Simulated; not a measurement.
# Cr2O2Al2, ωPBEh: a self-consistent calculation at fixed positions

Program: an electronic-structure code (development build), plane waves with its own PAW datasets. The cell is a known structure type with other elements put in, then strained and with its atoms displaced. It was generated, and needn't be a real material.

## Input

Lengths are in Å, energies in eV and positions fractional. Keys for the starting density, mixing and convergence are left out.

```yaml
crystal:
  lattice:
    - [3.32868, 0.007811, 0.00054]
    - [0.006535, 2.783779, -0.012925]
    - [0.001168, -0.033432, 7.211704]
  atoms:
    - { symbol: Cr, position: [0.244996, 0.233587, 0.098107], spin: 3.0 }
    - { symbol: Cr, position: [0.759058, 0.755637, 0.893704], spin: 3.0 }
    - { symbol: O, position: [0.243199, 0.741855, 0.963844], spin: 0.0 }
    - { symbol: O, position: [0.749033, 0.24757, 0.03834], spin: 0.0 }
    - { symbol: Al, position: [0.239442, 0.753741, 0.321519], spin: 0.0 }
    - { symbol: Al, position: [0.758547, 0.259551, 0.674316], spin: 0.0 }
kpoints:
  mp_grid: { grid: [5, 6, 3], shift: [0, 0, 0] }
magnetization:
  spin_polarized: true
scf:
  occupations: { method: fermi_dirac }
hamiltonian:
  pseudopotentials: { kind: paw }
  xc: wpbeh
basis:
  ecutwfc: 420
```

## Result

- Free energy: -8956.2104 eV per cell, -1492.7017 eV per atom (its zero depends on the PAW datasets)
- Energy extrapolated to zero smearing: -8956.1943 eV per cell
- Valence electrons: 46
- k-points at the start of the run: 46
- Spin: collinear
- Total spin moment of the cell: about 4.6 μB

Electrons near each atom are the smooth valence density's integral over a sphere (radii in Å: Cr 1.40, O 0.95, Al 1.40). The spheres may overlap, only waves up to 11 Å⁻¹ are summed, and the values aren't ionic charges. The spin moments are the program's own, from other spheres that don't overlap.

| Atom | Electrons | Spin moment, μB |
|---|---|---|
| Cr 1 | 17.08 | 1.58 |
| Cr 2 | 16.71 | 1.57 |
| O 3 | 6.32 | 0.08 |
| O 4 | 6.28 | 0.09 |
| Al 5 | 2.57 | -0.01 |
| Al 6 | 2.63 | -0.01 |

Long-wave Fourier components of the smooth valence density, as its integral over the cell times exp(-iG·r), in electrons:

| h k l | d, Å | Re | Im |
|---|---|---|---|
| 0 0 1 | 7.212 | 29.6 | 0.43 |
| 0 0 2 | 3.606 | 13.1 | 0.14 |
| 1 0 0 | 3.329 | 1.16 | 0.01 |
| 1 0 1 | 3.023 | -9.63 | -0.11 |
| 1 0 -1 | 3.022 | 11.2 | -0.53 |
| 0 1 0 | 2.784 | 1.09 | 0.03 |
| 0 1 -1 | 2.605 | 12.7 | 0.17 |
| 0 1 1 | 2.589 | -11.0 | -0.63 |
| 1 0 2 | 2.446 | -11.7 | -0.55 |
| 1 0 -2 | 2.445 | 12.3 | -1.14 |
| 0 0 3 | 2.404 | 0.29 | -0.56 |
| 0 1 -2 | 2.213 | 17.1 | -0.08 |
| 0 1 2 | 2.194 | -16.6 | -1.23 |
| 1 1 0 | 2.140 | -7.68 | 0.09 |

This state isn't known to be the ground state. A hybrid can settle in a wrong state on a partly filled d or f shell, so these values are doubtful.
